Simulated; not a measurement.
# AgLi2Pb, PBE: a self-consistent calculation at fixed positions

Program: an electronic-structure code (development build), plane waves with its own PAW datasets. The cell is strained, with displaced atoms. It was generated, and needn't be a real material.

## Input

Lengths are in Å, energies in eV and positions fractional. Keys for the starting density, mixing and convergence are left out.

```yaml
crystal:
  lattice:
    - [-0.014074, 3.295371, 3.264877]
    - [3.297309, -0.009173, 3.259976]
    - [3.291511, 3.284672, -0.003374]
  atoms:
    - { symbol: Ag, position: [0.756448, 0.757095, 0.749414] }
    - { symbol: Li, position: [0.246043, 0.242123, 0.260971] }
    - { symbol: Pb, position: [0.986279, 0.024942, 0.976071] }
    - { symbol: Li, position: [0.505583, 0.509308, 0.496036] }
kpoints:
  mp_grid: { grid: [5, 5, 5], shift: [0.0, 0.0, 0.0] }
magnetization:
  spin_polarized: false
scf:
  occupations: { method: fermi_dirac }
  lower_state_search: "off"
hamiltonian:
  pseudopotentials: { kind: paw }
  xc: pbe
basis:
  ecutwfc: 420
```

## Result

- Free energy: -19907.3577 eV per cell, -4976.8394 eV per atom (its zero depends on the PAW datasets)
- Energy extrapolated to zero smearing: -19907.3416 eV per cell
- Valence electrons: 39
- k-points at the start of the run: 63
- Spin: not polarised

Electrons near each atom are the smooth valence density's integral over a sphere (radii in Å: Ag 1.40, Li 1.40, Pb 1.40). The spheres may overlap, only waves up to 11 Å⁻¹ are summed, and the values aren't ionic charges.

| Atom | Electrons |
|---|---|
| Ag 1 | 18.15 |
| Li 2 | 2.74 |
| Pb 3 | 12.19 |
| Li 4 | 2.67 |

Long-wave Fourier components of the smooth valence density, as the integral over the cell of the density times exp(-iG·r), in electrons:

| h k l | d, Å | Re | Im |
|---|---|---|---|
| 1 0 0 | 3.806 | 7.78 | 13.3 |
| 0 1 0 | 3.799 | 7.81 | 11.1 |
| 0 0 1 | 3.790 | 6.83 | 13.8 |
| 1 1 1 | 3.785 | 5.92 | -11.5 |
| 0 1 1 | 3.301 | -5.22 | 0.47 |
| 1 0 1 | 3.295 | -5.45 | 2.49 |
| 1 1 0 | 3.264 | -5.20 | 0.23 |
| 1 -1 0 | 2.339 | 18.6 | 1.34 |
| 1 1 2 | 2.325 | 18.4 | 0.28 |
| 1 0 -1 | 2.324 | 18.5 | -0.73 |
| 2 1 1 | 2.319 | 18.4 | -0.45 |
| 0 1 -1 | 2.318 | 18.2 | -2.04 |
| 1 2 1 | 2.318 | 18.4 | -1.78 |
| 1 -1 -1 | 1.993 | 2.63 | -6.41 |

This state isn't known to be the ground state.
